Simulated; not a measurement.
# CuO6TeBa2, a composed functional: a self-consistent calculation at fixed positions

Program: an electronic-structure code (development build), plane waves with its own PAW datasets. The cell is strained, with displaced atoms. It was generated, and needn't be a real material.

## Input

Lengths are in Å, energies in eV and positions fractional. Keys for the starting density, mixing and convergence are left out.

```yaml
crystal:
  lattice:
    - [0.070228, 5.449513, 0.235574]
    - [5.506565, 0.070228, -0.110035]
    - [2.873454, 2.577772, -4.137401]
  atoms:
    - { symbol: Cu, position: [0.00864, 0.024803, 0.978379] }
    - { symbol: O, position: [0.253251, 0.251244, 0.007382] }
    - { symbol: O, position: [0.204844, 0.753363, 0.03597] }
    - { symbol: O, position: [0.78161, 0.742213, 0.009919] }
    - { symbol: O, position: [0.768631, 0.239734, 0.983333] }
    - { symbol: Te, position: [0.465301, 0.464109, 0.048565] }
    - { symbol: O, position: [0.251766, 0.278437, 0.435683] }
    - { symbol: O, position: [0.687662, 0.703321, 0.604254] }
    - { symbol: Ba, position: [0.7254, 0.251811, 0.497963] }
    - { symbol: Ba, position: [0.231696, 0.728397, 0.532596] }
kpoints:
  mp_grid: { grid: [2, 3, 3], shift: [0, 0, 0] }
magnetization:
  spin_polarized: false
scf:
  occupations: { method: fermi_dirac }
hamiltonian:
  pseudopotentials: { kind: paw }
  xc: { preset: r2scan0, exx: 0.053 }
basis:
  ecutwfc: 500
```

## Result

The hybrid ran on the mesh above. Its free energy and density were then corrected to a 4×4×4 mesh, by adding the change that an r2SCAN run showed between the two meshes.

- Free energy: -28965.7432 eV per cell, -2896.5743 eV per atom (its zero depends on the PAW datasets)
- Valence electrons: 91
- k-points at the start of the run: 10
- Spin: not polarised

Electrons near each atom are the smooth valence density's integral over a sphere (radii in Å: Cu 1.40, O 0.95, Te 1.40, Ba 1.40). The spheres may overlap, only waves up to 11 Å⁻¹ are summed, and the values aren't ionic charges.

| Atom | Electrons |
|---|---|
| Cu 1 | 19.86 |
| O 2 | 5.90 |
| O 3 | 5.78 |
| O 4 | 5.70 |
| O 5 | 5.81 |
| Te 6 | 15.88 |
| O 7 | 6.05 |
| O 8 | 5.81 |
| Ba 9 | 7.44 |
| Ba 10 | 7.46 |

Long-wave Fourier components of the smooth valence density, as its integral over the cell times exp(-iG·r), in electrons:

| h k l | d, Å | Re | Im |
|---|---|---|---|
| 1 0 0 | 4.750 | 5.53 | -3.80 |
| 0 1 1 | 4.689 | 3.05 | 0.75 |
| 0 1 0 | 4.512 | 1.50 | -5.26 |
| 1 0 1 | 4.386 | 4.11 | 1.96 |
| 0 0 1 | 4.186 | 28.0 | -0.22 |
| 1 1 1 | 3.921 | 26.9 | 2.47 |
| 1 -1 0 | 3.812 | 26.9 | 0.23 |
| 1 -1 -1 | 2.954 | 22.5 | -0.43 |
| 1 1 0 | 2.910 | 20.3 | 1.82 |
| 1 1 2 | 2.816 | 21.4 | 1.03 |
| 0 2 1 | 2.751 | 19.6 | -0.87 |
| 2 0 1 | 2.716 | 19.5 | 5.96 |
| 1 -1 1 | 2.700 | 19.3 | -1.04 |
| 1 0 -1 | 2.575 | 14.5 | -4.53 |

This state isn't known to be the ground state.
